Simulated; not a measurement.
# In2Ag, r2SCANh: a self-consistent calculation at fixed positions

Program: an electronic-structure code (development build), plane waves with its own PAW datasets. The cell is a known structure type with other elements put in, then strained and with its atoms displaced. It was generated, and needn't be a real material.

## Input

Lengths are in Å, energies in eV and positions fractional. Keys for the starting density, mixing and convergence are left out.

```yaml
crystal:
  lattice:
    - [3.203696, 0.055401, 0.031245]
    - [0.055401, 3.202129, -0.040019]
    - [0.064466, -0.082568, 6.736371]
  atoms:
    - { symbol: In, position: [0.539192, 0.449316, 0.310676] }
    - { symbol: In, position: [0.439329, 0.48515, 0.688209] }
    - { symbol: Ag, position: [0.991987, 0.958783, 0.007948] }
kpoints:
  mp_grid: { grid: [4, 4, 2], shift: [0, 0, 0] }
magnetization:
  spin_polarized: false
scf:
  occupations: { method: fermi_dirac }
hamiltonian:
  pseudopotentials: { kind: paw }
  xc: r2scanh
basis:
  ecutwfc: 500
```

## Result

The hybrid ran on the mesh above. Its free energy and density were then corrected to a 6×6×3 mesh, by adding the change that an r2SCAN run showed between the two meshes.

- Free energy: -18826.9733 eV per cell, -6275.6578 eV per atom (its zero depends on the PAW datasets)
- Valence electrons: 45
- k-points at the start of the run: 20
- Spin: not polarised

Electrons near each atom are the smooth valence density's integral over a sphere (radii in Å: In 1.40, Ag 1.40). The spheres may overlap, only waves up to 11 Å⁻¹ are summed, and the values aren't ionic charges.

| Atom | Electrons |
|---|---|
| In 1 | 11.51 |
| In 2 | 11.49 |
| Ag 3 | 18.01 |

Long-wave Fourier components of the smooth valence density, as its integral over the cell times exp(-iG·r), in electrons:

| h k l | d, Å | Re | Im |
|---|---|---|---|
| 0 0 1 | 6.734 | 8.77 | -0.90 |
| 0 0 2 | 3.367 | 1.70 | -1.45 |
| 1 0 0 | 3.202 | -1.92 | -0.36 |
| 0 1 0 | 3.200 | -2.72 | 0.15 |
| 0 1 -1 | 2.919 | 18.7 | 5.19 |
| 1 0 1 | 2.914 | 21.9 | 0.68 |
| 1 0 -1 | 2.869 | 13.2 | 1.29 |
| 0 1 1 | 2.862 | 15.8 | 3.34 |
| 0 1 -2 | 2.349 | 16.8 | 5.03 |
| 1 0 2 | 2.344 | 15.5 | -0.10 |
| 1 1 0 | 2.304 | 20.3 | 6.07 |
| 1 0 -2 | 2.297 | 19.9 | 2.10 |
| 0 1 2 | 2.291 | 18.5 | 3.45 |
| 0 0 3 | 2.245 | 19.6 | -1.34 |

This state isn't known to be the ground state.
